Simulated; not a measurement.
# Pb2W2O8, BLYP: a self-consistent calculation at fixed positions

Program: an electronic-structure code (development build), plane waves with its own PAW datasets. The cell is a slab in vacuum. It was generated, and needn't be a real material.

## Input

Lengths are in Å, energies in eV and positions fractional. Keys for the starting density, mixing and convergence are left out.

```yaml
crystal:
  lattice:
    - [5.549227, 0.0, 0.0]
    - [0.025611, 5.562801, 0.0]
    - [0.0, 0.0, 22.18190251]
  atoms:
    - { symbol: Pb, position: [0.004764, 0.753339, 0.42937811] }
    - { symbol: Pb, position: [0.502227, 0.754512, 0.56755577] }
    - { symbol: W, position: [0.496684, 0.261284, 0.43148151] }
    - { symbol: W, position: [0.99762, 0.252569, 0.57041466] }
    - { symbol: O, position: [0.358814, 0.476214, 0.47842939] }
    - { symbol: O, position: [0.233033, 0.393135, 0.61666021] }
    - { symbol: O, position: [0.628365, 0.018989, 0.4786635] }
    - { symbol: O, position: [0.764764, 0.110047, 0.61680474] }
    - { symbol: O, position: [0.146617, 0.022168, 0.52318847] }
    - { symbol: O, position: [0.27183, 0.109134, 0.38319527] }
    - { symbol: O, position: [0.864804, 0.489492, 0.52274713] }
    - { symbol: O, position: [0.739711, 0.39362, 0.38406302] }
kpoints:
  mp_grid: { grid: [3, 3, 1], shift: [0.0, 0.0, 0.0] }
magnetization:
  spin_polarized: false
scf:
  occupations: { method: gaussian, width: 0.1257 }
  lower_state_search: "off"
hamiltonian:
  pseudopotentials: { kind: paw }
  xc: blyp
efield:
  axis: 3
  dipole_correction: true
  amplitude: -0.106
basis:
  ecutwfc: 420
```

## Result

- Free energy: -49246.0847 eV per cell, -4103.8404 eV per atom (its zero depends on the PAW datasets)
- Energy extrapolated to zero smearing: -49246.0847 eV per cell
- Valence electrons: 104
- k-points at the start of the run: 5
- Spin: not polarised

Electrons near each atom are the smooth valence density's integral over a sphere (radii in Å: Pb 1.40, W 1.40, O 0.95). The spheres may overlap, only waves up to 11 Å⁻¹ are summed, and the values aren't ionic charges.

| Atom | Electrons |
|---|---|
| Pb 1 | 11.66 |
| Pb 2 | 11.68 |
| W 3 | 13.55 |
| W 4 | 13.44 |
| O 5 | 5.78 |
| O 6 | 5.63 |
| O 7 | 5.69 |
| O 8 | 5.64 |
| O 9 | 5.69 |
| O 10 | 5.62 |
| O 11 | 5.70 |
| O 12 | 5.61 |

Long-wave Fourier components of the smooth valence density, as the integral over the cell of the density times exp(-iG·r), in electrons:

| h k l | d, Å | Re | Im |
|---|---|---|---|
| 0 0 1 | 22.182 | -91.3 | 0.07 |
| 0 0 2 | 11.091 | 58.8 | -0.13 |
| 0 0 3 | 7.394 | -20.2 | 0.20 |
| 0 1 0 | 5.563 | -0.53 | -16.8 |
| 1 0 0 | 5.549 | -0.35 | -0.73 |
| 0 0 4 | 5.545 | -10.3 | -0.32 |
| 0 1 1 | 5.396 | 0.77 | 13.2 |
| 0 1 -1 | 5.396 | 0.17 | 12.7 |
| 1 0 1 | 5.383 | 0.14 | 4.17 |
| 1 0 -1 | 5.383 | 0.84 | -2.79 |
| 0 1 2 | 4.972 | -0.70 | -4.09 |
| 0 1 -2 | 4.972 | 0.07 | -3.14 |
| 1 0 2 | 4.963 | -0.25 | -6.56 |
| 1 0 -2 | 4.963 | -1.42 | 5.37 |

This state isn't known to be the ground state.
